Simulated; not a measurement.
# K2Br6Te, a composed functional: a self-consistent calculation at fixed positions

Program: an electronic-structure code (development build), plane waves with its own PAW datasets. The cell is a crystal's, with a point defect. It was generated, and needn't be a real material.

## Input

Lengths are in Å, energies in eV and positions fractional. Keys for the starting density, mixing and convergence are left out.

```yaml
crystal:
  lattice:
    - [-0.059916, 5.473141, 5.335239]
    - [5.391404, -0.002283, 5.277606]
    - [5.400685, 5.424789, -0.011564]
  atoms:
    - { symbol: K, position: [0.751079, 0.246654, 0.247373] }
    - { symbol: Br, position: [0.238766, 0.755861, 0.256264] }
    - { symbol: Br, position: [0.253945, 0.75429, 0.745729] }
    - { symbol: Br, position: [0.753657, 0.243487, 0.749226] }
    - { symbol: Br, position: [0.247117, 0.250759, 0.753121] }
    - { symbol: Br, position: [0.754306, 0.75432, 0.249371] }
    - { symbol: Te, position: [0.000229, 0.00673, 0.000789] }
    - { symbol: K, position: [0.25112, 0.241069, 0.259535] }
    - { symbol: Br, position: [0.74789, 0.748625, 0.754635] }
kpoints:
  mp_grid: { grid: [3, 3, 3], shift: [0.5, 0.0, 0.5] }
magnetization:
  spin_polarized: false
scf:
  occupations: { method: fermi_dirac }
  lower_state_search: "off"
hamiltonian:
  pseudopotentials: { kind: paw }
  xc: { exchange: { pbe: 0.19, b88: 0.81 }, correlation: pbesol }
basis:
  ecutwfc: 420
```

## Result

- Free energy: -26897.3908 eV per cell, -2988.5990 eV per atom (its zero depends on the PAW datasets)
- Energy extrapolated to zero smearing: -26897.3116 eV per cell
- Valence electrons: 76
- k-points at the start of the run: 14
- Spin: not polarised

Electrons near each atom are the smooth valence density's integral over a sphere (radii in Å: K 1.40, Br 1.40, Te 1.40). The spheres may overlap, only waves up to 11 Å⁻¹ are summed, and the values aren't ionic charges.

| Atom | Electrons |
|---|---|
| K 1 | 7.90 |
| Br 2 | 6.03 |
| Br 3 | 5.96 |
| Br 4 | 6.02 |
| Br 5 | 6.06 |
| Br 6 | 6.05 |
| Te 7 | 13.99 |
| K 8 | 7.77 |
| Br 9 | 5.95 |

Long-wave Fourier components of the smooth valence density, as the integral over the cell of the density times exp(-iG·r), in electrons:

| h k l | d, Å | Re | Im |
|---|---|---|---|
| 1 0 0 | 6.294 | 14.3 | 0.24 |
| 0 0 1 | 6.220 | 13.2 | -3.07 |
| 0 1 0 | 6.204 | 14.9 | -3.57 |
| 1 1 1 | 6.201 | 14.1 | -0.88 |
| 1 0 1 | 5.450 | 12.7 | 0.36 |
| 0 1 1 | 5.426 | 9.48 | -1.23 |
| 1 1 0 | 5.312 | 12.6 | -0.73 |
| 1 -1 0 | 3.863 | 11.0 | 0.22 |
| 1 1 2 | 3.827 | 10.9 | -1.75 |
| 1 0 -1 | 3.820 | 10.9 | 1.24 |
| 2 1 1 | 3.820 | 15.0 | -0.68 |
| 0 1 -1 | 3.788 | 14.7 | 0.18 |
| 1 2 1 | 3.771 | 10.8 | -0.44 |
| 2 0 1 | 3.297 | 10.1 | 4.25 |

This state isn't known to be the ground state.
